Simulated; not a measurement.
# Sm2, a composed functional: a self-consistent calculation at fixed positions

Program: an electronic-structure code (development build), plane waves with its own PAW datasets. The cell is a known structure type with other elements put in, at an estimated volume. It was generated, and needn't be a real material.

## Input

Lengths are in Å, energies in eV and positions fractional. Keys for the starting density, mixing and convergence are left out.

```yaml
crystal:
  lattice:
    - [1.855149, 3.213211, 0.0]
    - [-1.855149, 3.213211, 0.0]
    - [0.0, 0.0, 5.836254]
  atoms:
    - { symbol: Sm, position: [0.33333, 0.33334, 0.25] }
    - { symbol: Sm, position: [0.66666, 0.66667, 0.75] }
kpoints:
  mp_grid: { grid: [6, 6, 3], shift: [0.0, 0.0, 0.5] }
magnetization:
  spin_polarized: false
scf:
  occupations: { method: fermi_dirac }
  lower_state_search: standard
hamiltonian:
  pseudopotentials: { kind: paw }
  xc: { exchange: r2scan, correlation: pbesol }
basis:
  ecutwfc: 500
```

## Result

- Free energy: -16528.0514 eV per cell, -8264.0257 eV per atom (its zero depends on the PAW datasets)
- Energy extrapolated to zero smearing: -16527.9354 eV per cell
- Valence electrons: 32
- k-points at the start of the run: 56 (the crystal's symmetry wasn't imposed)
- Spin: not polarised

Electrons near each atom are the smooth valence density's integral over a sphere (radii in Å: Sm 1.40). The spheres may overlap, only waves up to 11 Å⁻¹ are summed, and the values aren't ionic charges.

| Atom | Electrons |
|---|---|
| Sm 1 | 13.73 |
| Sm 2 | 13.73 |

Long-wave Fourier components of the smooth valence density, as its integral over the cell times exp(-iG·r), in electrons:

| h k l | d, Å | Re | Im |
|---|---|---|---|
| 0 1 0 | 3.213 | -9.13 | 0.00 |
| 1 0 0 | 3.213 | -9.13 | 0.00 |
| 1 1 0 | 3.213 | -9.13 | 0.00 |
| 0 0 2 | 2.918 | -16.8 | 0.00 |
| 0 1 1 | 2.815 | -14.1 | 0.00 |
| 0 1 -1 | 2.815 | 14.1 | 0.00 |
| 1 0 1 | 2.815 | -14.1 | 0.00 |
| 1 0 -1 | 2.815 | 14.1 | 0.00 |
| 1 1 1 | 2.815 | 14.1 | 0.00 |
| 1 1 -1 | 2.815 | -14.1 | 0.00 |
| 0 1 2 | 2.160 | 5.96 | 0.00 |
| 0 1 -2 | 2.160 | 5.96 | 0.00 |
| 1 0 2 | 2.160 | 5.96 | 0.01 |
| 1 0 -2 | 2.160 | 5.96 | -0.01 |

This state isn't known to be the ground state.
